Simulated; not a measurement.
# NaSb2H, r2SCAN: a self-consistent calculation at fixed positions

Program: an electronic-structure code (development build), plane waves with its own PAW datasets. The cell is a known structure type with other elements put in, at an estimated volume. It was generated, and needn't be a real material.

## Input

Lengths are in Å, energies in eV and positions fractional. Keys for the starting density, mixing and convergence are left out.

```yaml
crystal:
  lattice:
    - [0.0, -2.264283, 3.607345]
    - [1.44726, -1.741384, -3.607345]
    - [6.266981, 0.0, 0.0]
  atoms:
    - { symbol: Na, position: [0.0, 0.0, 0.0] }
    - { symbol: Sb, position: [0.5833, 0.1666, 0.2501] }
    - { symbol: Sb, position: [0.4167, 0.8334, 0.7499] }
    - { symbol: H, position: [0.5, 0.0, 0.5] }
kpoints:
  mp_grid: { grid: [5, 5, 3], shift: [0.0, 0.0, 0.5] }
magnetization:
  spin_polarized: false
scf:
  occupations: { method: fermi_dirac, width: 0.0188 }
  lower_state_search: "off"
hamiltonian:
  pseudopotentials: { kind: paw }
  xc: r2scan
basis:
  ecutwfc: 500
```

## Result

- Free energy: -14497.9029 eV per cell, -3624.4757 eV per atom (its zero depends on the PAW datasets)
- Energy extrapolated to zero smearing: -14497.9021 eV per cell
- Valence electrons: 40
- k-points at the start of the run: 24
- Spin: not polarised

Electrons near each atom are the smooth valence density's integral over a sphere (radii in Å: Na 1.40, Sb 1.40, H 0.66). The spheres may overlap, only waves up to 11 Å⁻¹ are summed, and the values aren't ionic charges.

| Atom | Electrons |
|---|---|
| Na 1 | 8.55 |
| Sb 2 | 13.38 |
| Sb 3 | 13.38 |
| H 4 | 1.06 |

Long-wave Fourier components of the smooth valence density, as its integral over the cell times exp(-iG·r), in electrons:

| h k l | d, Å | Re | Im |
|---|---|---|---|
| 0 0 1 | 5.764 | 7.16 | 0.00 |
| 1 0 0 | 3.607 | -11.1 | 0.00 |
| 1 -1 0 | 3.607 | -11.1 | 0.00 |
| 0 1 1 | 3.607 | -11.1 | 0.00 |
| 0 1 0 | 3.393 | 17.3 | 0.00 |
| 1 0 1 | 3.393 | 17.3 | 0.00 |
| 1 -1 -1 | 3.393 | 17.3 | 0.00 |
| 0 0 2 | 2.882 | -10.2 | 0.00 |
| 1 0 -1 | 2.806 | -1.27 | 0.00 |
| 1 -1 1 | 2.806 | -1.27 | 0.00 |
| 0 1 2 | 2.806 | -1.26 | 0.00 |
| 0 1 -1 | 2.523 | 18.7 | 0.00 |
| 1 0 2 | 2.523 | 18.7 | 0.00 |
| 1 -1 -2 | 2.523 | 18.7 | 0.00 |

This state isn't known to be the ground state.
